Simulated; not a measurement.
# S6PdHf2, PBE: a self-consistent calculation at fixed positions

Program: an electronic-structure code (development build), plane waves with its own PAW datasets. The cell is a known structure type with other elements put in, then strained and with its atoms displaced. It was generated, and needn't be a real material.

## Input

Lengths are in Å, energies in eV and positions fractional. Keys for the starting density, mixing and convergence are left out.

```yaml
crystal:
  lattice:
    - [-0.008166, 3.27699, 0.04844]
    - [5.955979, -1.653203, 0.038741]
    - [-1.688286, 1.509386, -9.112119]
  atoms:
    - { symbol: S, position: [0.025487, 0.756828, 0.748547] }
    - { symbol: S, position: [0.048564, 0.225333, 0.234643] }
    - { symbol: Pd, position: [0.975707, 0.990847, 0.984891] }
    - { symbol: S, position: [0.824572, 0.699693, 0.123785] }
    - { symbol: S, position: [0.301607, 0.306748, 0.84087] }
    - { symbol: Hf, position: [0.391695, 0.933931, 0.300134] }
    - { symbol: Hf, position: [0.736735, 0.058648, 0.669223] }
    - { symbol: S, position: [0.328069, 0.220852, 0.531976] }
    - { symbol: S, position: [0.667222, 0.757629, 0.44732] }
kpoints:
  mp_grid: { grid: [6, 3, 2], shift: [0.5, 0.0, 0.0] }
magnetization:
  spin_polarized: false
scf:
  occupations: { method: fermi_dirac, width: 0.1193 }
  lower_state_search: "off"
hamiltonian:
  pseudopotentials: { kind: paw }
  xc: pbe
basis:
  ecutwfc: 420
```

## Result

- Free energy: -43835.1812 eV per cell, -4870.5757 eV per atom (its zero depends on the PAW datasets)
- Energy extrapolated to zero smearing: -43835.0443 eV per cell
- Valence electrons: 106
- k-points at the start of the run: 18
- Spin: not polarised

Electrons near each atom are the smooth valence density's integral over a sphere (radii in Å: S 1.32, Pd 1.40, Hf 1.40). The spheres may overlap, only waves up to 11 Å⁻¹ are summed, and the values aren't ionic charges.

| Atom | Electrons |
|---|---|
| S 1 | 5.27 |
| S 2 | 5.32 |
| Pd 3 | 17.27 |
| S 4 | 5.38 |
| S 5 | 5.30 |
| Hf 6 | 24.31 |
| Hf 7 | 24.35 |
| S 8 | 5.60 |
| S 9 | 5.52 |

Long-wave Fourier components of the smooth valence density, as its integral over the cell times exp(-iG·r), in electrons:

| h k l | d, Å | Re | Im |
|---|---|---|---|
| 0 0 1 | 9.115 | -5.82 | -0.18 |
| 0 1 0 | 5.842 | 57.0 | 2.09 |
| 0 1 -1 | 5.412 | -19.6 | 2.93 |
| 0 0 2 | 4.558 | -16.8 | -3.10 |
| 0 1 1 | 4.539 | 11.0 | 1.77 |
| 0 1 -2 | 3.983 | -2.00 | 1.87 |
| 0 1 2 | 3.299 | -18.4 | -3.56 |
| 1 0 0 | 3.142 | -0.46 | 6.93 |
| 1 -1 1 | 3.129 | 5.66 | 3.71 |
| 1 -1 0 | 3.104 | -2.90 | 10.1 |
| 1 0 1 | 3.059 | -1.59 | 8.59 |
| 0 0 3 | 3.038 | 34.1 | 10.4 |
| 0 2 -1 | 2.951 | -15.5 | 2.21 |
| 0 1 -3 | 2.936 | 34.5 | -10.3 |

This state isn't known to be the ground state.
